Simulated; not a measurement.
# Ir4Cm2, PBE: a self-consistent calculation at fixed positions

Program: an electronic-structure code (development build), plane waves with its own PAW datasets. The cell is strained, with displaced atoms. It was generated, and needn't be a real material.

## Input

Lengths are in Å, energies in eV and positions fractional. Keys for the starting density, mixing and convergence are left out.

```yaml
crystal:
  lattice:
    - [-0.033385, 3.786604, 3.835593]
    - [3.800633, 7.9e-05, 3.80213]
    - [3.798442, 3.750949, 0.00227]
  atoms:
    - { symbol: Ir, position: [0.619053, 0.619017, 0.633077] }
    - { symbol: Ir, position: [0.104509, 0.628074, 0.636819] }
    - { symbol: Ir, position: [0.630941, 0.614813, 0.130307] }
    - { symbol: Ir, position: [0.627698, 0.110049, 0.628605] }
    - { symbol: Cm, position: [0.027675, 0.018625, 0.972867] }
    - { symbol: Cm, position: [0.237364, 0.267884, 0.235264] }
kpoints:
  mp_grid: { grid: [4, 4, 4], shift: [0.0, 0.0, 0.0] }
magnetization:
  spin_polarized: false
scf:
  occupations: { method: fermi_dirac }
  lower_state_search: "off"
hamiltonian:
  pseudopotentials: { kind: paw }
  xc: pbe
basis:
  ecutwfc: 420
```

## Result

- Free energy: -80125.6471 eV per cell, -13354.2745 eV per atom (its zero depends on the PAW datasets)
- Energy extrapolated to zero smearing: -80125.1291 eV per cell
- Valence electrons: 104
- k-points at the start of the run: 36
- Spin: not polarised

Electrons near each atom are the smooth valence density's integral over a sphere (radii in Å: Ir 1.40, Cm 1.40). The spheres may overlap, only waves up to 11 Å⁻¹ are summed, and the values aren't ionic charges.

| Atom | Electrons |
|---|---|
| Ir 1 | 16.07 |
| Ir 2 | 16.09 |
| Ir 3 | 16.08 |
| Ir 4 | 16.09 |
| Cm 5 | 15.58 |
| Cm 6 | 15.56 |

Long-wave Fourier components of the smooth valence density, as its integral over the cell times exp(-iG·r), in electrons:

| h k l | d, Å | Re | Im |
|---|---|---|---|
| 1 0 0 | 4.428 | -3.33 | 4.64 |
| 1 1 1 | 4.377 | -5.76 | -7.57 |
| 0 1 0 | 4.377 | -6.91 | 4.11 |
| 0 0 1 | 4.373 | -3.32 | 8.75 |
| 1 1 0 | 3.817 | -1.52 | -3.12 |
| 0 1 1 | 3.816 | -2.54 | 0.89 |
| 1 0 1 | 3.768 | -0.26 | -2.11 |
| 1 0 -1 | 2.710 | 16.6 | -3.96 |
| 2 1 1 | 2.695 | 16.5 | -3.36 |
| 1 -1 0 | 2.694 | 16.8 | -0.08 |
| 1 2 1 | 2.688 | 16.6 | -3.67 |
| 0 1 -1 | 2.669 | 16.2 | -4.74 |
| 1 1 2 | 2.669 | 16.5 | 2.22 |
| 2 1 0 | 2.312 | 14.4 | 15.3 |

This state isn't known to be the ground state.
